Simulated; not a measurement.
# Br6P2Ag2, PBE0: a self-consistent calculation at fixed positions

Program: an electronic-structure code (development build), plane waves with its own PAW datasets. The cell is a known structure type with other elements put in, at an estimated volume. It was generated, and needn't be a real material.

## Input

Lengths are in Å, energies in eV and positions fractional. Keys for the starting density, mixing and convergence are left out.

```yaml
crystal:
  lattice:
    - [6.176992, 3.856074, 0.0]
    - [6.176992, -3.856074, 0.0]
    - [1.729966, -3.856074, -5.936712]
  atoms:
    - { symbol: Br, position: [0.1818, 0.1349, 0.0469] }
    - { symbol: Br, position: [0.8182, 0.8651, 0.9531] }
    - { symbol: P, position: [0.3455, 0.937, 0.4085] }
    - { symbol: P, position: [0.6545, 0.063, 0.5915] }
    - { symbol: Br, position: [0.279, 0.221, 0.5] }
    - { symbol: Br, position: [0.721, 0.779, 0.5] }
    - { symbol: Br, position: [0.2905, 0.6485, 0.642] }
    - { symbol: Br, position: [0.7095, 0.3515, 0.358] }
    - { symbol: Ag, position: [0.2715, 0.7285, 0.0] }
    - { symbol: Ag, position: [0.7285, 0.2715, 0.0] }
kpoints:
  mp_grid: { grid: [2, 2, 2], shift: [0, 0, 0] }
magnetization:
  spin_polarized: false
scf:
  occupations: { method: gaussian, width: 0.0676 }
hamiltonian:
  pseudopotentials: { kind: paw }
  xc: pbe0
basis:
  ecutwfc: 420
```

## Result

The hybrid ran on the mesh above. Its free energy and density were then corrected to a 3×4×3 mesh, by adding the change that a PBE run showed between the two meshes.

- Free energy: -33403.3588 eV per cell, -3340.3359 eV per atom (its zero depends on the PAW datasets)
- Valence electrons: 90
- k-points at the start of the run: 6
- Spin: not polarised

Electrons near each atom are the smooth valence density's integral over a sphere (radii in Å: Br 1.40, P 1.39, Ag 1.40). The spheres may overlap, only waves up to 11 Å⁻¹ are summed, and the values aren't ionic charges.

| Atom | Electrons |
|---|---|
| Br 1 | 6.21 |
| Br 2 | 6.21 |
| P 3 | 4.90 |
| P 4 | 4.90 |
| Br 5 | 6.24 |
| Br 6 | 6.24 |
| Br 7 | 6.19 |
| Br 8 | 6.19 |
| Ag 9 | 17.80 |
| Ag 10 | 17.80 |

Long-wave Fourier components of the smooth valence density, as its integral over the cell times exp(-iG·r), in electrons:

| h k l | d, Å | Re | Im |
|---|---|---|---|
| 0 1 1 | 6.081 | -9.01 | 0.00 |
| 1 0 0 | 6.081 | -9.01 | 0.00 |
| 0 0 1 | 5.937 | 19.9 | 0.00 |
| 1 1 0 | 5.930 | 26.8 | 0.00 |
| 0 1 0 | 5.346 | 4.60 | 0.00 |
| 1 0 -1 | 5.346 | 4.60 | 0.00 |
| 1 1 1 | 4.944 | 24.3 | 0.00 |
| 1 -1 -1 | 3.856 | -14.7 | 0.00 |
| 1 1 -1 | 3.709 | 36.8 | 0.00 |
| 0 1 2 | 3.631 | 5.63 | 0.00 |
| 1 0 1 | 3.631 | 5.64 | 0.00 |
| 1 2 1 | 3.628 | -12.4 | 0.00 |
| 2 1 0 | 3.628 | -12.4 | 0.00 |
| 1 -1 0 | 3.234 | -20.7 | 0.00 |

This state isn't known to be the ground state.
